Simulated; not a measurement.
# Pb2Ni3S2, r2SCAN: a self-consistent calculation at fixed positions

Program: an electronic-structure code (development build), plane waves with its own PAW datasets. The cell is a slab in vacuum. It was generated, and needn't be a real material.

## Input

Lengths are in Å, energies in eV and positions fractional. Keys for the starting density, mixing and convergence are left out.

```yaml
crystal:
  lattice:
    - [5.611345, 0.0, 0.0]
    - [-2.687291, 4.644052, 0.0]
    - [0.0, 0.0, 20.79061925]
  atoms:
    - { symbol: Pb, position: [0.860396, 0.13164, 0.47298016], spin: 0.0 }
    - { symbol: Pb, position: [0.256351, 0.783222, 0.59116177], spin: 0.0 }
    - { symbol: Ni, position: [0.372959, 0.56017, 0.48106949], spin: 2.0 }
    - { symbol: Ni, position: [0.259267, 0.315967, 0.57711157], spin: -2.0 }
    - { symbol: Ni, position: [0.427945, 0.118534, 0.48036698], spin: 2.0 }
    - { symbol: S, position: [0.674873, 0.554126, 0.54286274], spin: 0.0 }
    - { symbol: S, position: [0.104638, 0.775383, 0.40883823], spin: 0.0 }
kpoints:
  mp_grid: { grid: [4, 4, 1], shift: [0.5, 0.0, 0.0] }
magnetization:
  spin_polarized: true
scf:
  occupations: { method: fermi_dirac, width: 0.0885 }
hamiltonian:
  pseudopotentials: { kind: paw }
  xc: r2scan
efield:
  axis: 3
  dipole_correction: true
basis:
  ecutwfc: 500
```

## Result

- Free energy: -43187.0604 eV per cell, -6169.5801 eV per atom (its zero depends on the PAW datasets)
- Energy extrapolated to zero smearing: -43187.0001 eV per cell
- Valence electrons: 94
- k-points at the start of the run: 8
- Spin: collinear
- Total spin moment of the cell: about -1.5 μB

Electrons near each atom are the smooth valence density's integral over a sphere (radii in Å: Pb 1.40, Ni 1.38, S 1.32). The spheres may overlap, only waves up to 11 Å⁻¹ are summed, and the values aren't ionic charges. The spin moments are the program's own, from other spheres that don't overlap.

| Atom | Electrons | Spin moment, μB |
|---|---|---|
| Pb 1 | 12.01 | 0.00 |
| Pb 2 | 11.99 | 0.01 |
| Ni 3 | 17.72 | -0.51 |
| Ni 4 | 17.73 | -0.52 |
| Ni 5 | 17.68 | -0.23 |
| S 6 | 5.51 | -0.07 |
| S 7 | 5.07 | -0.08 |

Long-wave Fourier components of the smooth valence density, as its integral over the cell times exp(-iG·r), in electrons:

| h k l | d, Å | Re | Im |
|---|---|---|---|
| 0 0 1 | 20.791 | -87.1 | 7.45 |
| 0 0 2 | 10.395 | 68.8 | -11.3 |
| 0 0 3 | 6.930 | -45.2 | 9.56 |
| 0 0 4 | 5.198 | 23.4 | -2.11 |
| 1 0 0 | 4.857 | -18.6 | -35.8 |
| 1 -1 0 | 4.748 | 4.48 | 7.16 |
| 1 0 1 | 4.729 | 28.5 | 30.6 |
| 1 0 -1 | 4.729 | 9.03 | 32.8 |
| 0 1 0 | 4.644 | -3.65 | -11.2 |
| 1 -1 1 | 4.629 | -5.96 | -3.81 |
| 1 -1 -1 | 4.629 | -3.42 | -10.9 |
| 0 1 1 | 4.532 | 4.59 | 7.60 |
| 0 1 -1 | 4.532 | 2.01 | 15.9 |
| 1 0 2 | 4.400 | -35.2 | -19.9 |

This state isn't known to be the ground state.
